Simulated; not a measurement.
# Si2Gd2Zn2, a composed functional: a self-consistent calculation at fixed positions

Program: an electronic-structure code (development build), plane waves with its own PAW datasets. The cell is a known structure type with other elements put in, at an estimated volume. It was generated, and needn't be a real material.

## Input

Lengths are in Å, energies in eV and positions fractional. Keys for the starting density, mixing and convergence are left out.

```yaml
crystal:
  lattice:
    - [4.198253, 0.0, 0.0]
    - [-2.099127, 3.635799, 0.0]
    - [0.0, 0.0, 9.094489]
  atoms:
    - { symbol: Si, position: [0.3333, 0.6667, 0.25] }
    - { symbol: Si, position: [0.6666, 0.3333, 0.75] }
    - { symbol: Gd, position: [0.0, 0.0, 0.0] }
    - { symbol: Gd, position: [0.0, 0.0, 0.5] }
    - { symbol: Zn, position: [0.3333, 0.6667, 0.75] }
    - { symbol: Zn, position: [0.6666, 0.3333, 0.25] }
kpoints:
  mp_grid: { grid: [3, 3, 1], shift: [0, 0, 0] }
magnetization:
  spin_polarized: false
scf:
  occupations: { method: cold, width: 0.2369 }
hamiltonian:
  pseudopotentials: { kind: paw }
  xc:
    exchange: pbe
    correlation: pbe
    exx: { coeff: 0.262, omega: 0.272 }
basis:
  ecutwfc: 420
```

## Result

The hybrid ran on the mesh above. Its free energy and density were then corrected to a 5×5×2 mesh, by adding the change that a PBE run showed between the two meshes.

- Free energy: -26564.5953 eV per cell, -4427.4325 eV per atom (its zero depends on the PAW datasets)
- Valence electrons: 68
- Spin: not polarised

Electrons near each atom are the smooth valence density's integral over a sphere (radii in Å: Si 1.40, Gd 1.40, Zn 1.40). The spheres may overlap, only waves up to 11 Å⁻¹ are summed, and the values aren't ionic charges.

| Atom | Electrons |
|---|---|
| Si 1 | 3.35 |
| Si 2 | 3.35 |
| Gd 3 | 15.81 |
| Gd 4 | 15.81 |
| Zn 5 | 11.47 |
| Zn 6 | 11.47 |

Long-wave Fourier components of the smooth valence density, as the integral over the cell of the density times exp(-iG·r), in electrons:

| h k l | d, Å | Re | Im |
|---|---|---|---|
| 0 0 2 | 4.547 | 2.57 | 0.00 |
| 0 1 0 | 3.636 | 13.4 | 0.00 |
| 1 0 0 | 3.636 | 13.3 | 0.00 |
| 1 -1 0 | 3.636 | 13.3 | 0.00 |
| 0 1 1 | 3.376 | -12.9 | 0.00 |
| 0 1 -1 | 3.376 | 12.9 | 0.00 |
| 1 0 1 | 3.376 | 12.9 | 0.00 |
| 1 0 -1 | 3.376 | -12.9 | 0.00 |
| 1 -1 1 | 3.376 | -12.9 | 0.00 |
| 1 -1 -1 | 3.376 | 12.9 | 0.00 |
| 0 1 2 | 2.840 | 29.4 | 0.00 |
| 0 1 -2 | 2.840 | 29.4 | 0.00 |
| 1 0 2 | 2.840 | 29.4 | 0.00 |
| 1 0 -2 | 2.840 | 29.4 | 0.00 |

This state isn't known to be the ground state. Spin polarisation was switched off, and a magnetic state may lie much lower.
